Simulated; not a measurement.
# Cs2InAgCl6, BLYP: a self-consistent calculation at fixed positions

Program: an electronic-structure code (development build), plane waves with its own PAW datasets. The cell is a slab in vacuum. It was generated, and needn't be a real material.

## Input

Lengths are in Å, energies in eV and positions fractional. Keys for the starting density, mixing and convergence are left out.

```yaml
crystal:
  lattice:
    - [7.386961, 0.0, 0.0]
    - [0.179658, -7.431516, 0.0]
    - [0.0, 0.0, 19.82974773]
  atoms:
    - { symbol: Cs, position: [0.877692, 0.620954, 0.57135108] }
    - { symbol: Cs, position: [0.362234, 0.11046, 0.56726952] }
    - { symbol: In, position: [0.872926, 0.120085, 0.43173062] }
    - { symbol: Ag, position: [0.365779, 0.60797, 0.42881557] }
    - { symbol: Cl, position: [0.878579, 0.137443, 0.56095855] }
    - { symbol: Cl, position: [0.641544, 0.363896, 0.42864892] }
    - { symbol: Cl, position: [0.363475, 0.628444, 0.56485275] }
    - { symbol: Cl, position: [0.109163, 0.888578, 0.42917953] }
    - { symbol: Cl, position: [0.106612, 0.37993, 0.43516798] }
    - { symbol: Cl, position: [0.645958, 0.881924, 0.43141308] }
kpoints:
  mp_grid: { grid: [3, 3, 1], shift: [0.0, 0.5, 0.0] }
magnetization:
  spin_polarized: false
scf:
  occupations: { method: fermi_dirac, width: 0.1167 }
  lower_state_search: "off"
hamiltonian:
  pseudopotentials: { kind: paw }
  xc: blyp
efield:
  axis: 3
  dipole_correction: true
basis:
  ecutwfc: 420
```

## Result

- Free energy: -31118.8877 eV per cell, -3111.8888 eV per atom (its zero depends on the PAW datasets)
- Energy extrapolated to zero smearing: -31118.8873 eV per cell
- Valence electrons: 92
- k-points at the start of the run: 5
- Spin: not polarised

Electrons near each atom are the smooth valence density's integral over a sphere (radii in Å: Cs 1.40, In 1.40, Ag 1.40, Cl 1.28). The spheres may overlap, only waves up to 11 Å⁻¹ are summed, and the values aren't ionic charges.

| Atom | Electrons |
|---|---|
| Cs 1 | 6.66 |
| Cs 2 | 6.66 |
| In 3 | 11.38 |
| Ag 4 | 17.81 |
| Cl 5 | 6.21 |
| Cl 6 | 6.21 |
| Cl 7 | 6.17 |
| Cl 8 | 6.21 |
| Cl 9 | 6.20 |
| Cl 10 | 6.20 |

Long-wave Fourier components of the smooth valence density, as its integral over the cell times exp(-iG·r), in electrons:

| h k l | d, Å | Re | Im |
|---|---|---|---|
| 0 0 1 | 19.830 | -82.2 | -12.5 |
| 0 0 2 | 9.915 | 56.2 | 21.9 |
| 0 1 0 | 7.431 | -4.60 | 2.57 |
| 1 0 0 | 7.385 | -0.77 | -3.85 |
| 0 1 1 | 6.959 | 4.98 | -0.29 |
| 0 1 -1 | 6.959 | 3.04 | -3.94 |
| 1 0 1 | 6.920 | -0.36 | 4.82 |
| 1 0 -1 | 6.920 | 1.54 | 2.09 |
| 0 0 3 | 6.610 | -22.0 | -26.3 |
| 0 1 2 | 5.947 | -4.18 | -2.40 |
| 0 1 -2 | 5.947 | -0.62 | 4.22 |
| 1 0 2 | 5.923 | 1.63 | -4.68 |
| 1 0 -2 | 5.923 | -1.83 | 0.01 |
| 1 1 0 | 5.303 | 26.0 | 2.19 |

This state isn't known to be the ground state.
